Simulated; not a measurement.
# C4O8, r2SCAN: a self-consistent calculation at fixed positions

Program: an electronic-structure code (development build), plane waves with its own PAW datasets. The cell is strained, with displaced atoms. It was generated, and needn't be a real material.

## Input

Lengths are in Å, energies in eV and positions fractional. Keys for the starting density, mixing and convergence are left out.

```yaml
crystal:
  lattice:
    - [5.71701212, -0.01082796, 0.00969579]
    - [-0.01082796, 5.72004562, 0.00147315]
    - [0.00969579, 0.00147315, 5.71935986]
  atoms:
    - { symbol: C, position: [0.99799755, 0.99990666, 0.99818126] }
    - { symbol: C, position: [0.50066311, 0.00432139, 0.50156091] }
    - { symbol: C, position: [0.49975179, 0.50413868, 0.00031836] }
    - { symbol: C, position: [0.00279462, 0.50265066, 0.49978743] }
    - { symbol: O, position: [0.10756086, 0.10840639, 0.10795881] }
    - { symbol: O, position: [0.39524318, 0.89071783, 0.60651682] }
    - { symbol: O, position: [0.60552433, 0.39306518, 0.891377] }
    - { symbol: O, position: [0.89381728, 0.60834861, 0.39182143] }
    - { symbol: O, position: [0.89168767, 0.8954521, 0.89237026] }
    - { symbol: O, position: [0.60653261, 0.1060082, 0.39471238] }
    - { symbol: O, position: [0.39299413, 0.60498765, 0.1061854] }
    - { symbol: O, position: [0.1128728, 0.3935309, 0.60728493] }
kpoints:
  mp_grid: { grid: [3, 3, 3], shift: [0.0, 0.5, 0.5] }
magnetization:
  spin_polarized: false
scf:
  occupations: { method: fermi_dirac }
  lower_state_search: "off"
hamiltonian:
  pseudopotentials: { kind: paw }
  xc: r2scan
basis:
  ecutwfc: 500
```

## Result

- Free energy: -5545.2341 eV per cell, -462.1028 eV per atom (its zero depends on the PAW datasets)
- Energy extrapolated to zero smearing: -5545.2341 eV per cell
- Valence electrons: 64
- k-points at the start of the run: 14
- Spin: not polarised

Electrons near each atom are the smooth valence density's integral over a sphere (radii in Å: C 1.06, O 0.95). The spheres may overlap, only waves up to 11 Å⁻¹ are summed, and the values aren't ionic charges.

| Atom | Electrons |
|---|---|
| C 1 | 7.15 |
| C 2 | 7.30 |
| C 3 | 7.25 |
| C 4 | 7.02 |
| O 5 | 6.22 |
| O 6 | 6.26 |
| O 7 | 6.24 |
| O 8 | 6.25 |
| O 9 | 6.30 |
| O 10 | 6.32 |
| O 11 | 6.32 |
| O 12 | 6.22 |

Long-wave Fourier components of the smooth valence density, as its integral over the cell times exp(-iG·r), in electrons:

| h k l | d, Å | Re | Im |
|---|---|---|---|
| 0 1 0 | 5.720 | -0.03 | 0.01 |
| 0 0 1 | 5.719 | -0.07 | 0.14 |
| 1 0 0 | 5.717 | -0.26 | -0.18 |
| 1 -1 0 | 4.051 | 0.29 | 0.37 |
| 1 0 1 | 4.050 | 0.10 | -0.13 |
| 0 1 1 | 4.045 | -0.08 | -0.05 |
| 0 1 -1 | 4.043 | -0.11 | -0.13 |
| 1 0 -1 | 4.037 | 0.15 | 0.37 |
| 1 1 0 | 4.036 | -0.05 | 0.46 |
| 1 -1 1 | 3.309 | 26.7 | 0.18 |
| 1 -1 -1 | 3.303 | 27.0 | 0.04 |
| 1 1 1 | 3.302 | 26.7 | -0.17 |
| 1 1 -1 | 3.293 | 27.0 | -0.45 |
| 0 2 0 | 2.860 | 15.6 | -0.26 |

This state isn't known to be the ground state.
